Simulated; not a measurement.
# Zn4Tb2, r2SCAN +U: a self-consistent calculation at fixed positions

Program: an electronic-structure code (development build), plane waves with its own PAW datasets. The cell matches entry 1527285 of the Crystallography Open Database, at 0.984 times its volume per atom.

## Input

Lengths are in Å, energies in eV and positions fractional. Keys for the starting density, mixing and convergence are left out.

```yaml
crystal:
  lattice:
    - [-2.22872801, 3.54228986, 3.76809716]
    - [2.22872801, -3.54228986, 3.76809716]
    - [2.22872801, 3.54228986, -3.76809716]
  atoms:
    - { symbol: Zn, position: [0.197, 0.154, 0.043] }
    - { symbol: Zn, position: [0.611, 0.154, 0.457] }
    - { symbol: Zn, position: [0.803, 0.846, 0.957] }
    - { symbol: Zn, position: [0.389, 0.846, 0.543] }
    - { symbol: Tb, position: [0.791, 0.541, 0.25], spin: 6.0 }
    - { symbol: Tb, position: [0.209, 0.459, 0.75], spin: 6.0 }
kpoints:
  mp_grid: { grid: [4, 5, 5], shift: [0.0, 0.0, 0.5] }
magnetization:
  spin_polarized: true
scf:
  occupations: { method: fermi_dirac, width: 0.1363 }
hamiltonian:
  pseudopotentials: { kind: paw }
  xc: r2scan
  hubbard:
    projectors: all-electron-ortho-atomic
    sites: [{ species: Tb, l: f, u: 6.44, j: 0.97 }]
basis:
  ecutwfc: 500
```

## Result

- Free energy: -33219.5668 eV per cell, -5536.5945 eV per atom (its zero depends on the PAW datasets)
- Energy extrapolated to zero smearing: -33219.4508 eV per cell
- Valence electrons: 86
- k-points at the start of the run: 51 (the crystal's symmetry wasn't imposed)
- Spin: collinear, with every site's spin moment under 0.01 μB

Electrons near each atom are the smooth valence density's integral over a sphere (radii in Å: Zn 1.40, Tb 1.40). The spheres may overlap, only waves up to 11 Å⁻¹ are summed, and the values aren't ionic charges.

| Atom | Electrons |
|---|---|
| Zn 1 | 11.40 |
| Zn 2 | 11.40 |
| Zn 3 | 11.40 |
| Zn 4 | 11.40 |
| Tb 5 | 16.70 |
| Tb 6 | 16.70 |

Long-wave Fourier components of the smooth valence density, as its integral over the cell times exp(-iG·r), in electrons:

| h k l | d, Å | Re | Im |
|---|---|---|---|
| 0 1 -1 | 5.162 | 1.37 | 0.00 |
| 1 0 0 | 5.162 | -1.37 | 0.00 |
| 0 1 0 | 3.837 | -4.41 | 0.00 |
| 1 0 -1 | 3.837 | -4.41 | 0.00 |
| 1 1 -1 | 3.768 | 9.79 | 0.00 |
| 1 -1 1 | 3.542 | 6.05 | 0.00 |
| 0 2 -1 | 2.666 | 18.0 | 0.00 |
| 1 1 0 | 2.666 | -18.0 | 0.00 |
| 2 0 -1 | 2.666 | -18.0 | 0.00 |
| 1 1 -2 | 2.666 | 18.0 | 0.00 |
| 1 0 1 | 2.603 | 34.6 | 0.00 |
| 1 -2 1 | 2.603 | 34.6 | 0.00 |
| 2 -1 0 | 2.603 | 34.6 | 0.00 |
| 0 1 -2 | 2.603 | 34.6 | 0.00 |

This state isn't known to be the ground state. An open f shell has many self-consistent states, and a run often ends in a higher one.
